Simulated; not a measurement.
# RbZn4As3, r2SCAN: a self-consistent calculation at fixed positions

Program: an electronic-structure code (development build), plane waves with its own PAW datasets. The cell is a known structure type with other elements put in, at an estimated volume, with no exact symmetry. It was generated, and needn't be a real material.

## Input

Lengths are in Å, energies in eV and positions fractional. Keys for the starting density, mixing and convergence are left out.

```yaml
crystal:
  lattice:
    - [4.1656183, -0.01696221, -0.00634144]
    - [-0.01696221, 4.15420572, 0.03096743]
    - [-0.01573096, 0.07681395, 10.42490728]
  atoms:
    - { symbol: Rb, position: [0.973375, 0.05225, 0.493035] }
    - { symbol: Zn, position: [0.978892, 0.539086, 0.15549] }
    - { symbol: Zn, position: [0.493451, 0.970031, 0.156084] }
    - { symbol: Zn, position: [0.011448, 0.47674, 0.845143] }
    - { symbol: Zn, position: [0.485656, 0.987199, 0.839704] }
    - { symbol: As, position: [0.514819, 0.477051, 0.262067] }
    - { symbol: As, position: [0.525311, 0.439394, 0.720017] }
    - { symbol: As, position: [0.976584, 0.971198, 0.988376] }
kpoints:
  mp_grid: { grid: [4, 4, 2], shift: [0.5, 0.0, 0.0] }
magnetization:
  spin_polarized: false
scf:
  occupations: { method: fermi_dirac }
  lower_state_search: "off"
hamiltonian:
  pseudopotentials: { kind: paw }
  xc: r2scan
basis:
  ecutwfc: 500
```

## Result

- Free energy: -31176.7850 eV per cell, -3897.0981 eV per atom (its zero depends on the PAW datasets)
- Energy extrapolated to zero smearing: -31176.7828 eV per cell
- Valence electrons: 102
- k-points at the start of the run: 16
- Spin: not polarised

Electrons near each atom are the smooth valence density's integral over a sphere (radii in Å: Rb 1.40, Zn 1.40, As 1.40). The spheres may overlap, only waves up to 11 Å⁻¹ are summed, and the values aren't ionic charges.

| Atom | Electrons |
|---|---|
| Rb 1 | 7.46 |
| Zn 2 | 11.46 |
| Zn 3 | 11.42 |
| Zn 4 | 11.38 |
| Zn 5 | 11.44 |
| As 6 | 14.43 |
| As 7 | 14.32 |
| As 8 | 14.35 |

Long-wave Fourier components of the smooth valence density, as its integral over the cell times exp(-iG·r), in electrons:

| h k l | d, Å | Re | Im |
|---|---|---|---|
| 0 0 1 | 10.424 | 27.9 | 0.67 |
| 0 0 2 | 5.212 | -21.7 | -0.56 |
| 1 0 0 | 4.165 | -6.57 | 5.08 |
| 0 1 0 | 4.154 | -5.82 | -2.39 |
| 0 1 1 | 3.878 | 15.4 | 8.34 |
| 1 0 -1 | 3.872 | 8.35 | -0.77 |
| 1 0 1 | 3.864 | 10.7 | 0.81 |
| 0 1 -1 | 3.839 | 2.83 | 5.09 |
| 0 0 3 | 3.475 | -21.1 | 2.57 |
| 0 1 2 | 3.272 | 36.5 | 8.07 |
| 1 0 -2 | 3.259 | 33.6 | -4.47 |
| 1 0 2 | 3.249 | 38.0 | 4.50 |
| 0 1 -2 | 3.225 | 30.8 | 0.70 |
| 1 -1 0 | 2.953 | -0.54 | -6.10 |

This state isn't known to be the ground state.
